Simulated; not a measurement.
# Co4Ga2O8, a composed functional: a self-consistent calculation at fixed positions

Program: an electronic-structure code (development build), plane waves with its own PAW datasets. The cell is a known structure type with other elements put in, at an estimated volume. It was generated, and needn't be a real material.

## Input

Lengths are in Å, energies in eV and positions fractional. Keys for the starting density, mixing and convergence are left out.

```yaml
crystal:
  lattice:
    - [0.0, 4.05370767, 4.05370767]
    - [4.05370767, 0.0, 4.05370767]
    - [4.05370767, 4.05370767, 0.0]
  atoms:
    - { symbol: Co, position: [0.625, 0.625, 0.625] }
    - { symbol: Co, position: [0.125, 0.625, 0.625] }
    - { symbol: Co, position: [0.625, 0.625, 0.125] }
    - { symbol: Co, position: [0.625, 0.125, 0.625] }
    - { symbol: Ga, position: [0.0, 0.0, 0.0] }
    - { symbol: Ga, position: [0.25, 0.25, 0.25] }
    - { symbol: O, position: [0.368, 0.368, 0.368] }
    - { symbol: O, position: [0.354, 0.882, 0.882] }
    - { symbol: O, position: [0.368, 0.368, 0.896] }
    - { symbol: O, position: [0.882, 0.354, 0.882] }
    - { symbol: O, position: [0.896, 0.368, 0.368] }
    - { symbol: O, position: [0.882, 0.882, 0.882] }
    - { symbol: O, position: [0.368, 0.896, 0.368] }
    - { symbol: O, position: [0.882, 0.882, 0.354] }
kpoints:
  mp_grid: { grid: [4, 4, 4], shift: [0.0, 0.0, 0.0] }
magnetization:
  spin_polarized: false
scf:
  occupations: { method: fermi_dirac }
  lower_state_search: "off"
hamiltonian:
  pseudopotentials: { kind: paw }
  xc: { exchange: r2scan, correlation: pbesol }
basis:
  ecutwfc: 500
```

## Result

- Free energy: -32687.5311 eV per cell, -2334.8237 eV per atom (its zero depends on the PAW datasets)
- Energy extrapolated to zero smearing: -32687.3311 eV per cell
- Valence electrons: 142
- k-points at the start of the run: 8
- Spin: not polarised

Electrons near each atom are the smooth valence density's integral over a sphere (radii in Å: Co 1.39, Ga 1.40, O 0.95). The spheres may overlap, only waves up to 11 Å⁻¹ are summed, and the values aren't ionic charges.

| Atom | Electrons |
|---|---|
| Co 1 | 16.55 |
| Co 2 | 16.55 |
| Co 3 | 16.55 |
| Co 4 | 16.55 |
| Ga 5 | 15.61 |
| Ga 6 | 15.61 |
| O 7 | 5.88 |
| O 8 | 5.88 |
| O 9 | 5.88 |
| O 10 | 5.88 |
| O 11 | 5.88 |
| O 12 | 5.88 |
| O 13 | 5.88 |
| O 14 | 5.88 |

Long-wave Fourier components of the smooth valence density, as its integral over the cell times exp(-iG·r), in electrons:

| h k l | d, Å | Re | Im |
|---|---|---|---|
| 0 0 1 | 4.681 | -7.94 | 7.94 |
| 0 1 0 | 4.681 | -7.94 | 7.94 |
| 1 0 0 | 4.681 | -7.94 | 7.94 |
| 1 1 1 | 4.681 | -7.94 | -7.94 |
| 0 1 -1 | 2.866 | 17.8 | 0.00 |
| 1 0 -1 | 2.866 | 17.8 | 0.00 |
| 1 1 2 | 2.866 | 17.8 | 0.00 |
| 1 2 1 | 2.866 | 17.8 | 0.00 |
| 1 -1 0 | 2.866 | 17.8 | 0.00 |
| 2 1 1 | 2.866 | 17.8 | 0.00 |
| 0 1 2 | 2.445 | 24.3 | 24.3 |
| 0 2 1 | 2.445 | 24.3 | 24.3 |
| 1 0 2 | 2.445 | 24.3 | 24.3 |
| 1 1 -1 | 2.445 | 24.3 | -24.3 |

This state isn't known to be the ground state.
